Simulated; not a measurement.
# O6B2Ba6As2, PBE: a self-consistent calculation at fixed positions

Program: an electronic-structure code (development build), plane waves with its own PAW datasets. The cell is a known structure type with other elements put in, then strained and with its atoms displaced. It was generated, and needn't be a real material.

## Input

Lengths are in Å, energies in eV and positions fractional. Keys for the starting density, mixing and convergence are left out.

```yaml
crystal:
  lattice:
    - [2.689043, 4.768704, -0.057555]
    - [-2.795501, 4.830168, -0.090059]
    - [0.079789, -0.209206, 13.747887]
  atoms:
    - { symbol: O, position: [0.523262, 0.515459, 0.25005] }
    - { symbol: O, position: [0.482901, 0.040292, 0.749842] }
    - { symbol: O, position: [0.963039, 0.518461, 0.250343] }
    - { symbol: O, position: [0.478177, 0.48612, 0.748994] }
    - { symbol: O, position: [0.521828, 0.961926, 0.250405] }
    - { symbol: O, position: [0.044677, 0.479311, 0.74987] }
    - { symbol: B, position: [0.334288, 0.331465, 0.749172] }
    - { symbol: B, position: [0.664399, 0.668705, 0.250078] }
    - { symbol: Ba, position: [0.334605, 0.333503, 0.097639] }
    - { symbol: Ba, position: [0.662379, 0.669585, 0.599042] }
    - { symbol: Ba, position: [0.327126, 0.337731, 0.402522] }
    - { symbol: Ba, position: [0.666796, 0.662734, 0.902651] }
    - { symbol: Ba, position: [0.997556, 0.006096, 0.249607] }
    - { symbol: Ba, position: [0.99954, 0.001762, 0.749566] }
    - { symbol: As, position: [0.998704, 0.995913, 0.001522] }
    - { symbol: As, position: [0.003118, 0.000746, 0.499744] }
kpoints:
  mp_grid: { grid: [4, 4, 2], shift: [0.0, 0.5, 0.5] }
magnetization:
  spin_polarized: false
scf:
  occupations: { method: gaussian, width: 0.1017 }
  lower_state_search: "off"
hamiltonian:
  pseudopotentials: { kind: paw }
  xc: pbe
basis:
  ecutwfc: 420
```

## Result

- Free energy: -49147.7292 eV per cell, -3071.7331 eV per atom (its zero depends on the PAW datasets)
- Energy extrapolated to zero smearing: -49147.7292 eV per cell
- Valence electrons: 132
- k-points at the start of the run: 16
- Spin: not polarised

Electrons near each atom are the smooth valence density's integral over a sphere (radii in Å: O 0.95, B 1.15, Ba 1.40, As 1.40). The spheres may overlap, only waves up to 11 Å⁻¹ are summed, and the values aren't ionic charges.

| Atom | Electrons |
|---|---|
| O 1 | 5.82 |
| O 2 | 5.83 |
| O 3 | 5.83 |
| O 4 | 5.81 |
| O 5 | 5.82 |
| O 6 | 5.86 |
| B 7 | 5.10 |
| B 8 | 4.95 |
| Ba 9 | 7.37 |
| Ba 10 | 7.37 |
| Ba 11 | 7.36 |
| Ba 12 | 7.36 |
| Ba 13 | 7.42 |
| Ba 14 | 7.42 |
| As 15 | 14.04 |
| As 16 | 14.04 |

Long-wave Fourier components of the smooth valence density, as the integral over the cell of the density times exp(-iG·r), in electrons:

| h k l | d, Å | Re | Im |
|---|---|---|---|
| 0 0 1 | 13.742 | -0.05 | -0.11 |
| 0 0 2 | 6.871 | -17.0 | -0.43 |
| 0 1 0 | 4.806 | 12.6 | -0.07 |
| 1 1 0 | 4.797 | 13.0 | 0.14 |
| 1 0 0 | 4.716 | 12.7 | -0.27 |
| 0 0 3 | 4.581 | 0.41 | -0.46 |
| 0 1 -1 | 4.573 | 3.69 | 0.36 |
| 1 1 -1 | 4.572 | -3.18 | 0.69 |
| 0 1 1 | 4.502 | -3.70 | 0.14 |
| 1 1 1 | 4.487 | 3.33 | 0.72 |
| 1 0 -1 | 4.468 | 2.80 | 0.98 |
| 1 0 1 | 4.453 | -2.88 | 0.16 |
| 1 1 -2 | 3.991 | 22.3 | 0.34 |
| 0 1 -2 | 3.986 | 22.3 | 0.99 |

This state isn't known to be the ground state.
